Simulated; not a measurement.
# Si2H2Sr, PBE: a self-consistent calculation at fixed positions

Program: an electronic-structure code (development build), plane waves with its own PAW datasets. The cell is a known structure type with other elements put in, then strained and with its atoms displaced. It was generated, and needn't be a real material.

## Input

Lengths are in Å, energies in eV and positions fractional. Keys for the starting density, mixing and convergence are left out.

```yaml
crystal:
  lattice:
    - [2.218521, 3.851978, 0.003381]
    - [-2.126302, 3.798735, 0.00537]
    - [-0.002127, 0.005404, 4.650057]
  atoms:
    - { symbol: Si, position: [0.329323, 0.339131, 0.461509] }
    - { symbol: Si, position: [0.670631, 0.661016, 0.541304] }
    - { symbol: H, position: [0.322559, 0.346498, 0.105496] }
    - { symbol: H, position: [0.668413, 0.667154, 0.895969] }
    - { symbol: Sr, position: [0.001575, 0.9998, 0.999491] }
kpoints:
  mp_grid: { grid: [5, 5, 4], shift: [0.5, 0.5, 0.0] }
magnetization:
  spin_polarized: false
scf:
  occupations: { method: fermi_dirac }
  lower_state_search: "off"
hamiltonian:
  pseudopotentials: { kind: paw }
  xc: pbe
basis:
  ecutwfc: 420
```

## Result

- Free energy: -4848.0691 eV per cell, -969.6138 eV per atom (its zero depends on the PAW datasets)
- Energy extrapolated to zero smearing: -4848.0416 eV per cell
- Valence electrons: 20
- k-points at the start of the run: 51
- Spin: not polarised

Electrons near each atom are the smooth valence density's integral over a sphere (radii in Å: Si 1.40, H 0.66, Sr 1.40). The spheres may overlap, only waves up to 11 Å⁻¹ are summed, and the values aren't ionic charges.

| Atom | Electrons |
|---|---|
| Si 1 | 3.36 |
| Si 2 | 3.37 |
| H 3 | 0.68 |
| H 4 | 0.68 |
| Sr 5 | 8.06 |

Long-wave Fourier components of the smooth valence density, as its integral over the cell times exp(-iG·r), in electrons:

| h k l | d, Å | Re | Im |
|---|---|---|---|
| 0 0 1 | 4.650 | 3.47 | 0.06 |
| 1 1 0 | 3.825 | 3.36 | -0.04 |
| 1 0 0 | 3.817 | 3.44 | -0.08 |
| 0 1 0 | 3.738 | 3.08 | 0.05 |
| 1 1 1 | 2.957 | 5.99 | -0.04 |
| 1 0 1 | 2.951 | 3.82 | -0.07 |
| 1 1 -1 | 2.950 | 3.83 | -0.04 |
| 1 0 -1 | 2.950 | 6.04 | -0.04 |
| 0 1 1 | 2.916 | 3.83 | 0.07 |
| 0 1 -1 | 2.911 | 5.87 | 0.00 |
| 0 0 2 | 2.325 | 4.10 | 0.01 |
| 2 1 0 | 2.223 | 4.45 | -0.04 |
| 1 2 0 | 2.176 | 4.16 | -0.08 |
| 1 -1 0 | 2.172 | 4.12 | 0.04 |

This state isn't known to be the ground state.
